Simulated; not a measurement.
# RuZr, PBE: a self-consistent calculation at fixed positions

Program: an electronic-structure code (development build), plane waves with its own PAW datasets. The system is an isolated atom, molecule or cluster in a periodic box.

## Input

Lengths are in Å, energies in eV and positions fractional. Keys for the starting density, mixing and convergence are left out.

```yaml
crystal:
  lattice:
    - [12.638776, 0.0, 0.0]
    - [0.0, 13.241824, 0.0]
    - [0.0, 0.0, 11.315665]
  atoms:
    - { symbol: Ru, position: [0.430727237, 0.399117378, 0.46170449], spin: 4.0 }
    - { symbol: Zr, position: [0.569272763, 0.600882622, 0.53829551], spin: -2.0 }
kpoints:
  mp_grid: { grid: [1, 1, 1], shift: [0.0, 0.0, 0.0] }
magnetization:
  spin_polarized: true
scf:
  occupations: { method: fermi_dirac }
hamiltonian:
  pseudopotentials: { kind: paw }
  xc: pbe
basis:
  ecutwfc: 420
```

## Result

- Free energy: -10051.4768 eV per cell, -5025.7384 eV per atom (its zero depends on the PAW datasets)
- Energy extrapolated to zero smearing: -10051.3978 eV per cell
- Valence electrons: 28
- k-points at the start of the run: 1
- Spin: collinear
- Total spin moment of the cell: about 0.0 μB

Electrons near each atom are the smooth valence density's integral over a sphere (radii in Å: Ru 1.40, Zr 1.40). The spheres may overlap, only waves up to 11 Å⁻¹ are summed, and the values aren't ionic charges. The spin moments are the program's own, from other spheres that don't overlap.

| Atom | Electrons | Spin moment, μB |
|---|---|---|
| Ru 1 | 14.51 | 2.73 |
| Zr 2 | 9.85 | -1.99 |

Long-wave Fourier components of the smooth valence density, as its integral over the cell times exp(-iG·r), in electrons:

| h k l | d, Å | Re | Im |
|---|---|---|---|
| 0 1 0 | 13.242 | -21.8 | -2.57 |
| 1 0 0 | 12.639 | -24.4 | -1.83 |
| 0 0 1 | 11.316 | -25.8 | -1.04 |
| 1 1 0 | 9.143 | 12.7 | 3.79 |
| 1 -1 0 | 9.143 | 25.4 | -0.86 |
| 0 1 1 | 8.602 | 16.6 | 3.33 |
| 0 1 -1 | 8.602 | 23.7 | 1.67 |
| 1 0 1 | 8.431 | 20.0 | 2.73 |
| 1 0 -1 | 8.431 | 25.1 | 0.85 |
| 1 1 1 | 7.112 | -6.68 | -4.16 |
| 1 1 -1 | 7.112 | -16.8 | -3.20 |
| 1 -1 1 | 7.112 | -24.6 | -0.18 |
| 1 -1 -1 | 7.112 | -22.4 | 1.86 |
| 0 2 0 | 6.621 | 7.51 | 4.11 |

This state isn't known to be the ground state.
